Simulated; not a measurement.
# AlCu2Mn, a composed functional: a self-consistent calculation at fixed positions

Program: an electronic-structure code (development build), plane waves with its own PAW datasets. The cell matches entry 5910083 of the Crystallography Open Database, at 1.032 times its volume per atom.

## Input

Lengths are in Å, energies in eV and positions fractional. Keys for the starting density, mixing and convergence are left out.

```yaml
crystal:
  lattice:
    - [0.0, 3.00664235, 3.00664235]
    - [3.00664235, 0.0, 3.00664235]
    - [3.00664235, 3.00664235, 0.0]
  atoms:
    - { symbol: Al, position: [0.0, 0.0, 0.0] }
    - { symbol: Cu, position: [0.25, 0.25, 0.25] }
    - { symbol: Cu, position: [0.75, 0.75, 0.75] }
    - { symbol: Mn, position: [0.5, 0.5, 0.5] }
kpoints:
  mp_grid: { grid: [5, 5, 5], shift: [0.0, 0.0, 0.0] }
magnetization:
  spin_polarized: false
scf:
  occupations: { method: fermi_dirac }
  lower_state_search: "off"
hamiltonian:
  pseudopotentials: { kind: paw }
  xc: { exchange: { rpbe: 0.2, rpw86: 0.8 }, correlation: pbesol }
basis:
  ecutwfc: 420
```

## Result

- Free energy: -17779.9616 eV per cell, -4444.9904 eV per atom (its zero depends on the PAW datasets)
- Energy extrapolated to zero smearing: -17779.8433 eV per cell
- Valence electrons: 56
- k-points at the start of the run: 10
- Spin: not polarised

Electrons near each atom are the smooth valence density's integral over a sphere (radii in Å: Al 1.40, Cu 1.40, Mn 1.40). The spheres may overlap, only waves up to 11 Å⁻¹ are summed, and the values aren't ionic charges.

| Atom | Electrons |
|---|---|
| Al 1 | 2.27 |
| Cu 2 | 18.72 |
| Cu 3 | 18.72 |
| Mn 4 | 14.51 |

Long-wave Fourier components of the smooth valence density, as its integral over the cell times exp(-iG·r), in electrons:

| h k l | d, Å | Re | Im |
|---|---|---|---|
| 0 0 1 | 3.472 | -10.5 | 0.00 |
| 0 1 0 | 3.472 | -10.5 | 0.00 |
| 1 0 0 | 3.472 | -10.5 | 0.00 |
| 1 1 1 | 3.472 | -10.5 | 0.00 |
| 0 1 1 | 3.007 | -18.2 | 0.00 |
| 1 0 1 | 3.007 | -18.2 | 0.00 |
| 1 1 0 | 3.007 | -18.2 | 0.00 |
| 0 1 -1 | 2.126 | 31.6 | 0.00 |
| 1 0 -1 | 2.126 | 31.6 | 0.00 |
| 1 1 2 | 2.126 | 31.6 | 0.00 |
| 1 2 1 | 2.126 | 31.6 | 0.00 |
| 1 -1 0 | 2.126 | 31.6 | 0.00 |
| 2 1 1 | 2.126 | 31.6 | 0.00 |
| 0 1 2 | 1.813 | -6.91 | 0.00 |

This state isn't known to be the ground state.
